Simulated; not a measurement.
# Li2Mn4O8, r2SCAN +U: a self-consistent calculation at fixed positions

Program: an electronic-structure code (development build), plane waves with its own PAW datasets. The cell matches entry 1514016 of the Crystallography Open Database, at 1.038 times its volume per atom.

## Input

Lengths are in Å, energies in eV and positions fractional. Keys for the starting density, mixing and convergence are left out.

```yaml
crystal:
  lattice:
    - [0.0, 4.1759216, 4.1759216]
    - [4.1759216, 0.0, 4.1759216]
    - [4.1759216, 4.1759216, 0.0]
  atoms:
    - { symbol: Li, position: [0.125, 0.125, 0.125] }
    - { symbol: Li, position: [0.875, 0.875, 0.875] }
    - { symbol: Mn, position: [0.5, 0.5, 0.5] }
    - { symbol: Mn, position: [0.0, 0.5, 0.5] }
    - { symbol: Mn, position: [0.5, 0.5, 0.0] }
    - { symbol: Mn, position: [0.5, 0.0, 0.5] }
    - { symbol: O, position: [0.263, 0.263, 0.263] }
    - { symbol: O, position: [0.289, 0.737, 0.737] }
    - { symbol: O, position: [0.263, 0.263, 0.711] }
    - { symbol: O, position: [0.737, 0.289, 0.737] }
    - { symbol: O, position: [0.711, 0.263, 0.263] }
    - { symbol: O, position: [0.737, 0.737, 0.737] }
    - { symbol: O, position: [0.263, 0.711, 0.263] }
    - { symbol: O, position: [0.737, 0.737, 0.289] }
kpoints:
  mp_grid: { grid: [4, 4, 4], shift: [0.0, 0.0, 0.0] }
magnetization:
  spin_polarized: false
scf:
  occupations: { method: fermi_dirac, width: 0.0148 }
  lower_state_search: "off"
hamiltonian:
  pseudopotentials: { kind: paw }
  xc: r2scan
  hubbard:
    projectors: all-electron-ortho-atomic
    sites: [{ species: Mn, l: d, u: 2.05, j: 0.62 }]
basis:
  ecutwfc: 500
```

## Result

- Free energy: -20569.3541 eV per cell, -1469.2396 eV per atom (its zero depends on the PAW datasets)
- Energy extrapolated to zero smearing: -20569.3485 eV per cell
- Valence electrons: 114
- k-points at the start of the run: 8
- Spin: not polarised

Electrons near each atom are the smooth valence density's integral over a sphere (radii in Å: Li 1.40, Mn 1.40, O 0.95). The spheres may overlap, only waves up to 11 Å⁻¹ are summed, and the values aren't ionic charges.

| Atom | Electrons |
|---|---|
| Li 1 | 3.34 |
| Li 2 | 3.34 |
| Mn 3 | 15.17 |
| Mn 4 | 15.17 |
| Mn 5 | 15.17 |
| Mn 6 | 15.17 |
| O 7 | 5.69 |
| O 8 | 5.69 |
| O 9 | 5.69 |
| O 10 | 5.69 |
| O 11 | 5.69 |
| O 12 | 5.69 |
| O 13 | 5.69 |
| O 14 | 5.69 |

Eigenvalues of the Hubbard occupation matrices (for one spin):

- Mn 3 3d: 0.29 0.29 0.55 0.55 0.94
- Mn 4 3d: 0.29 0.29 0.55 0.55 0.94
- Mn 5 3d: 0.29 0.29 0.55 0.55 0.94
- Mn 6 3d: 0.29 0.29 0.55 0.55 0.94

Long-wave Fourier components of the smooth valence density, as its integral over the cell times exp(-iG·r), in electrons:

| h k l | d, Å | Re | Im |
|---|---|---|---|
| 0 0 1 | 4.822 | -27.1 | 0.00 |
| 0 1 0 | 4.822 | -27.1 | 0.00 |
| 1 0 0 | 4.822 | -27.1 | 0.00 |
| 1 1 1 | 4.822 | 27.1 | 0.00 |
| 0 1 -1 | 2.953 | 4.74 | 0.00 |
| 1 0 -1 | 2.953 | 4.74 | 0.00 |
| 1 1 2 | 2.953 | -4.74 | 0.00 |
| 1 2 1 | 2.953 | -4.74 | 0.00 |
| 1 -1 0 | 2.953 | 4.74 | 0.00 |
| 2 1 1 | 2.953 | -4.74 | 0.00 |
| 1 1 -1 | 2.518 | 19.3 | 0.00 |
| 1 2 0 | 2.518 | -19.3 | 0.00 |
| 2 1 0 | 2.518 | -19.3 | 0.00 |
| 2 2 1 | 2.518 | -19.3 | 0.00 |

A later search on this cell and these settings reached a state 4.9 meV per atom lower, so the state above isn't the ground state.
